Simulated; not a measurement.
# O2NaTl, PBE: a self-consistent calculation at fixed positions

Program: an electronic-structure code (development build), plane waves with its own PAW datasets. The cell is disordered. It was generated, and needn't be a real material.

## Input

Lengths are in Å, energies in eV and positions fractional. Keys for the starting density, mixing and convergence are left out.

```yaml
crystal:
  lattice:
    - [3.813024, 0.221823, -0.365219]
    - [-0.213117, 4.123389, 0.131334]
    - [0.264729, -0.97089, 3.705382]
  atoms:
    - { symbol: O, position: [0.763001, 0.320621, 0.052277] }
    - { symbol: O, position: [0.161273, 0.185852, 0.849041] }
    - { symbol: Na, position: [0.487534, 0.56601, 0.603703] }
    - { symbol: Tl, position: [0.973804, 0.852326, 0.193843] }
kpoints:
  mp_grid: { grid: [5, 5, 5], shift: [0.0, 0.0, 0.0] }
magnetization:
  spin_polarized: false
scf:
  occupations: { method: fermi_dirac }
  lower_state_search: "off"
hamiltonian:
  pseudopotentials: { kind: paw }
  xc: pbe
basis:
  ecutwfc: 420
```

## Result

- Free energy: -14060.9025 eV per cell, -3515.2256 eV per atom (its zero depends on the PAW datasets)
- Energy extrapolated to zero smearing: -14060.8891 eV per cell
- Valence electrons: 34
- k-points at the start of the run: 63
- Spin: not polarised

Electrons near each atom are the smooth valence density's integral over a sphere (radii in Å: O 0.95, Na 1.40, Tl 1.40). The spheres may overlap, only waves up to 11 Å⁻¹ are summed, and the values aren't ionic charges.

| Atom | Electrons |
|---|---|
| O 1 | 5.48 |
| O 2 | 5.43 |
| Na 3 | 8.41 |
| Tl 4 | 11.41 |

Long-wave Fourier components of the smooth valence density, as the integral over the cell of the density times exp(-iG·r), in electrons:

| h k l | d, Å | Re | Im |
|---|---|---|---|
| 0 1 0 | 4.025 | -1.64 | 0.78 |
| 1 0 0 | 3.834 | 4.27 | 1.54 |
| 0 0 1 | 3.738 | 4.71 | -1.16 |
| 0 1 -1 | 3.111 | -0.31 | -0.73 |
| 1 -1 0 | 2.783 | 10.5 | -2.35 |
| 1 1 0 | 2.769 | 10.2 | -1.92 |
| 1 0 -1 | 2.729 | 3.15 | 10.6 |
| 1 0 1 | 2.627 | 13.6 | -5.24 |
| 0 1 1 | 2.475 | 9.26 | -10.4 |
| 1 1 -1 | 2.449 | -9.47 | 1.35 |
| 1 -1 1 | 2.384 | -9.97 | -0.71 |
| 1 -1 -1 | 2.107 | 1.30 | -7.64 |
| 1 1 1 | 2.053 | 3.94 | -0.95 |
| 0 2 0 | 2.012 | -1.35 | -0.04 |

This state isn't known to be the ground state.
